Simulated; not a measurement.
# Pr2Te2, PBE: a self-consistent calculation at fixed positions

Program: an electronic-structure code (development build), plane waves with its own PAW datasets. The cell is a slab in vacuum. It was generated, and needn't be a real material.

## Input

Lengths are in Å, energies in eV and positions fractional. Keys for the starting density, mixing and convergence are left out.

```yaml
crystal:
  lattice:
    - [4.468144, 0.0, 0.0]
    - [2.246082, -3.847822, 0.0]
    - [0.0, 0.0, 17.182504]
  atoms:
    - { symbol: Pr, position: [0.272077, 0.251241, 0.158218] }
    - { symbol: Pr, position: [0.668807, 0.61805, 0.380889] }
    - { symbol: Te, position: [0.639599, 0.621273, 0.071516] }
    - { symbol: Te, position: [0.883765, 0.939154, 0.256058] }
kpoints:
  mp_grid: { grid: [5, 5, 1], shift: [0.0, 0.5, 0.0] }
magnetization:
  spin_polarized: false
scf:
  occupations: { method: methfessel_paxton, width: 0.1719 }
  lower_state_search: "off"
hamiltonian:
  pseudopotentials: { kind: paw }
  xc: pbe
basis:
  ecutwfc: 420
```

## Result

- Free energy: -27830.0854 eV per cell, -6957.5214 eV per atom (its zero depends on the PAW datasets)
- Energy extrapolated to zero smearing: -27830.0719 eV per cell
- Valence electrons: 58
- k-points at the start of the run: 13
- Spin: not polarised

Electrons near each atom are the smooth valence density's integral over a sphere (radii in Å: Pr 1.40, Te 1.40). The spheres may overlap, only waves up to 11 Å⁻¹ are summed, and the values aren't ionic charges.

| Atom | Electrons |
|---|---|
| Pr 1 | 10.53 |
| Pr 2 | 10.35 |
| Te 3 | 14.26 |
| Te 4 | 14.27 |

Long-wave Fourier components of the smooth valence density, as its integral over the cell times exp(-iG·r), in electrons:

| h k l | d, Å | Re | Im |
|---|---|---|---|
| 0 0 1 | 17.183 | 11.3 | -41.6 |
| 0 0 2 | 8.591 | -9.42 | -9.53 |
| 0 0 3 | 5.728 | 1.06 | -9.04 |
| 0 0 4 | 4.296 | -4.66 | -6.30 |
| 1 1 0 | 3.869 | -4.92 | -7.24 |
| 1 0 0 | 3.859 | -3.42 | 15.3 |
| 0 1 0 | 3.848 | -3.13 | 9.57 |
| 1 1 1 | 3.775 | -2.37 | -2.13 |
| 1 1 -1 | 3.775 | -4.84 | -7.48 |
| 1 0 1 | 3.765 | 4.73 | -2.95 |
| 1 0 -1 | 3.765 | -14.2 | 0.93 |
| 0 1 1 | 3.755 | 0.92 | -3.84 |
| 0 1 -1 | 3.755 | -8.59 | 2.46 |
| 1 1 2 | 3.528 | -4.10 | -11.5 |

This state isn't known to be the ground state.
